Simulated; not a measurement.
# BaAlMgH, ωPBEh: a self-consistent calculation at fixed positions

Program: an electronic-structure code (development build), plane waves with its own PAW datasets. The cell is a known structure type with other elements put in, then strained and with its atoms displaced. It was generated, and needn't be a real material.

## Input

Lengths are in Å, energies in eV and positions fractional. Keys for the starting density, mixing and convergence are left out.

```yaml
crystal:
  lattice:
    - [2.036326, 3.811317, 0.002174]
    - [-2.186513, 3.898028, -0.053048]
    - [0.066295, -0.035262, 5.155714]
  atoms:
    - { symbol: Ba, position: [0.02453, 0.956562, 0.014744] }
    - { symbol: Al, position: [0.656862, 0.67728, 0.54337] }
    - { symbol: Mg, position: [0.328849, 0.336509, 0.445701] }
    - { symbol: H, position: [0.665724, 0.675266, 0.874658] }
kpoints:
  mp_grid: { grid: [3, 3, 2], shift: [0, 0, 0] }
magnetization:
  spin_polarized: false
scf:
  occupations: { method: fermi_dirac }
hamiltonian:
  pseudopotentials: { kind: paw }
  xc: wpbeh
basis:
  ecutwfc: 420
```

## Result

The hybrid ran on the mesh above. Its free energy and density were then corrected to a 5×5×4 mesh, by adding the change that a PBE run showed between the two meshes.

- Free energy: -8428.3770 eV per cell, -2107.0942 eV per atom (its zero depends on the PAW datasets)
- Valence electrons: 24
- k-points at the start of the run: 10
- Spin: not polarised

Electrons near each atom are the smooth valence density's integral over a sphere (radii in Å: Ba 1.40, Al 1.40, Mg 1.40, H 0.66). The spheres may overlap, only waves up to 11 Å⁻¹ are summed, and the values aren't ionic charges.

| Atom | Electrons |
|---|---|
| Ba 1 | 7.42 |
| Al 2 | 2.22 |
| Mg 3 | 9.19 |
| H 4 | 0.68 |

Long-wave Fourier components of the smooth valence density, as its integral over the cell times exp(-iG·r), in electrons:

| h k l | d, Å | Re | Im |
|---|---|---|---|
| 0 0 1 | 5.154 | -2.70 | -2.40 |
| 1 1 0 | 3.852 | -0.04 | 5.68 |
| 0 1 0 | 3.764 | -0.17 | -3.62 |
| 1 0 0 | 3.640 | 0.00 | -5.94 |
| 1 1 -1 | 3.104 | 4.31 | -5.94 |
| 0 1 -1 | 3.083 | 9.44 | 6.06 |
| 1 1 1 | 3.067 | 9.51 | -4.88 |
| 0 1 1 | 2.999 | 4.15 | 7.33 |
| 1 0 1 | 2.996 | 3.83 | 5.90 |
| 1 0 -1 | 2.951 | 8.97 | 4.96 |
| 0 0 2 | 2.577 | 7.79 | 4.37 |
| 1 2 0 | 2.233 | 8.02 | 0.50 |
| 2 1 0 | 2.156 | 7.80 | 0.14 |
| 0 1 -2 | 2.156 | -3.85 | -1.20 |

This state isn't known to be the ground state.
